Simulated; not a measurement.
# Cu2Ge2Ca, PBE0: a self-consistent calculation at fixed positions

Program: an electronic-structure code (development build), plane waves with its own PAW datasets. The cell is a known structure type with other elements put in, at an estimated volume. It was generated, and needn't be a real material.

## Input

Lengths are in Å, energies in eV and positions fractional. Keys for the starting density, mixing and convergence are left out.

```yaml
crystal:
  lattice:
    - [0.0, 4.199211, 0.0]
    - [4.199211, 0.0, 0.0]
    - [2.099605, 2.099605, -5.299928]
  atoms:
    - { symbol: Cu, position: [0.75, 0.25, 0.5] }
    - { symbol: Cu, position: [0.25, 0.75, 0.5] }
    - { symbol: Ge, position: [0.389, 0.389, 0.222] }
    - { symbol: Ge, position: [0.611, 0.611, 0.778] }
    - { symbol: Ca, position: [0.0, 0.0, 0.0] }
kpoints:
  mp_grid: { grid: [3, 3, 2], shift: [0, 0, 0] }
magnetization:
  spin_polarized: false
scf:
  occupations: { method: fermi_dirac }
hamiltonian:
  pseudopotentials: { kind: paw }
  xc: pbe0
basis:
  ecutwfc: 420
```

## Result

The hybrid ran on the mesh above. Its free energy and density were then corrected to a 5×5×4 mesh, by adding the change that a PBE run showed between the two meshes.

- Free energy: -23659.7848 eV per cell, -4731.9570 eV per atom (its zero depends on the PAW datasets)
- Valence electrons: 76
- k-points at the start of the run: 8
- Spin: not polarised

Electrons near each atom are the smooth valence density's integral over a sphere (radii in Å: Cu 1.40, Ge 1.40, Ca 1.40). The spheres may overlap, only waves up to 11 Å⁻¹ are summed, and the values aren't ionic charges.

| Atom | Electrons |
|---|---|
| Cu 1 | 18.58 |
| Cu 2 | 18.58 |
| Ge 3 | 13.18 |
| Ge 4 | 13.18 |
| Ca 5 | 8.38 |

Long-wave Fourier components of the smooth valence density, as its integral over the cell times exp(-iG·r), in electrons:

| h k l | d, Å | Re | Im |
|---|---|---|---|
| 0 0 1 | 5.300 | -22.4 | 0.00 |
| 0 1 0 | 3.904 | -10.2 | 0.00 |
| 1 0 0 | 3.904 | -10.2 | 0.00 |
| 0 1 1 | 3.904 | -10.2 | 0.00 |
| 1 0 1 | 3.904 | -10.2 | 0.00 |
| 1 1 1 | 2.969 | -4.40 | 0.00 |
| 1 -1 0 | 2.969 | -4.43 | 0.00 |
| 0 1 2 | 2.704 | 14.1 | 0.00 |
| 0 1 -1 | 2.704 | 14.1 | 0.00 |
| 1 0 2 | 2.704 | 14.1 | 0.00 |
| 1 0 -1 | 2.704 | 14.1 | 0.00 |
| 0 0 2 | 2.650 | 15.6 | 0.00 |
| 1 1 0 | 2.590 | 35.1 | 0.00 |
| 1 1 2 | 2.590 | 35.1 | 0.00 |

This state isn't known to be the ground state.
